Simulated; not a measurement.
# ZrRh4O8, a composed functional +U: a self-consistent calculation at fixed positions

Program: an electronic-structure code (development build), plane waves with its own PAW datasets. The cell is a known structure type with other elements put in, then strained and with its atoms displaced. It was generated, and needn't be a real material.

## Input

Lengths are in Å, energies in eV and positions fractional. Keys for the starting density, mixing and convergence are left out.

```yaml
crystal:
  lattice:
    - [-0.014392, -0.017404, 3.012832]
    - [4.866239, -4.794768, 1.511221]
    - [4.873188, 4.787325, -1.557142]
  atoms:
    - { symbol: Zr, position: [0.515246, 0.004027, 0.001018] }
    - { symbol: Rh, position: [0.160691, 0.185121, 0.522535] }
    - { symbol: Rh, position: [0.371221, 0.484034, 0.187802] }
    - { symbol: Rh, position: [0.854468, 0.815454, 0.48679] }
    - { symbol: Rh, position: [0.642494, 0.508792, 0.803994] }
    - { symbol: O, position: [0.53406, 0.29713, 0.381119] }
    - { symbol: O, position: [0.86635, 0.608103, 0.307568] }
    - { symbol: O, position: [0.464423, 0.708044, 0.616011] }
    - { symbol: O, position: [0.150888, 0.383924, 0.70871] }
    - { symbol: O, position: [0.765714, 0.051202, 0.646617] }
    - { symbol: O, position: [0.86549, 0.363124, 0.053947] }
    - { symbol: O, position: [0.187273, 0.940675, 0.355292] }
    - { symbol: O, position: [0.132014, 0.633985, 0.937695] }
kpoints:
  mp_grid: { grid: [6, 3, 3], shift: [0.0, 0.0, 0.5] }
magnetization:
  spin_polarized: false
scf:
  occupations: { method: fermi_dirac }
  lower_state_search: "off"
hamiltonian:
  pseudopotentials: { kind: paw }
  xc: { exchange: r2scan, correlation: pbe }
  hubbard:
    projectors: all-electron-ortho-atomic
    sites: [{ species: Rh, l: d, u_eff: 2.67 }]
basis:
  ecutwfc: 500
```

## Result

- Free energy: -34385.9765 eV per cell, -2645.0751 eV per atom (its zero depends on the PAW datasets)
- Energy extrapolated to zero smearing: -34385.9052 eV per cell
- Valence electrons: 128
- k-points at the start of the run: 28
- Spin: not polarised

Electrons near each atom are the smooth valence density's integral over a sphere (radii in Å: Zr 1.40, Rh 1.40, O 0.95). The spheres may overlap, only waves up to 11 Å⁻¹ are summed, and the values aren't ionic charges.

| Atom | Electrons |
|---|---|
| Zr 1 | 9.55 |
| Rh 2 | 17.37 |
| Rh 3 | 17.55 |
| Rh 4 | 17.61 |
| Rh 5 | 17.71 |
| O 6 | 5.90 |
| O 7 | 5.87 |
| O 8 | 5.94 |
| O 9 | 5.96 |
| O 10 | 5.84 |
| O 11 | 5.82 |
| O 12 | 5.82 |
| O 13 | 5.81 |

Eigenvalues of the Hubbard occupation matrices (for one spin):

- Rh 2 4d: 0.40 0.42 0.94 0.97 0.98
- Rh 3 4d: 0.40 0.42 0.92 0.96 0.98
- Rh 4 4d: 0.40 0.42 0.93 0.96 0.97
- Rh 5 4d: 0.41 0.43 0.91 0.95 0.97

Long-wave Fourier components of the smooth valence density, as its integral over the cell times exp(-iG·r), in electrons:

| h k l | d, Å | Re | Im |
|---|---|---|---|
| 0 1 0 | 6.830 | -17.0 | -0.92 |
| 0 0 1 | 6.818 | -17.7 | 1.51 |
| 0 1 1 | 4.870 | -19.8 | -1.17 |
| 0 1 -1 | 4.782 | -20.8 | -1.27 |
| 0 2 0 | 3.415 | 13.2 | 1.41 |
| 0 0 2 | 3.409 | 9.77 | -1.06 |
| 0 2 1 | 3.076 | 35.4 | -0.24 |
| 0 1 2 | 3.073 | 21.3 | -0.16 |
| 0 2 -1 | 3.031 | 20.5 | 0.38 |
| 0 1 -2 | 3.028 | 36.3 | 1.57 |
| 1 0 -1 | 2.886 | -3.79 | 0.85 |
| 1 1 -1 | 2.883 | -4.69 | 1.69 |
| 1 1 0 | 2.870 | -2.20 | 2.00 |
| 1 0 0 | 2.864 | -2.02 | 0.57 |

This state isn't known to be the ground state.
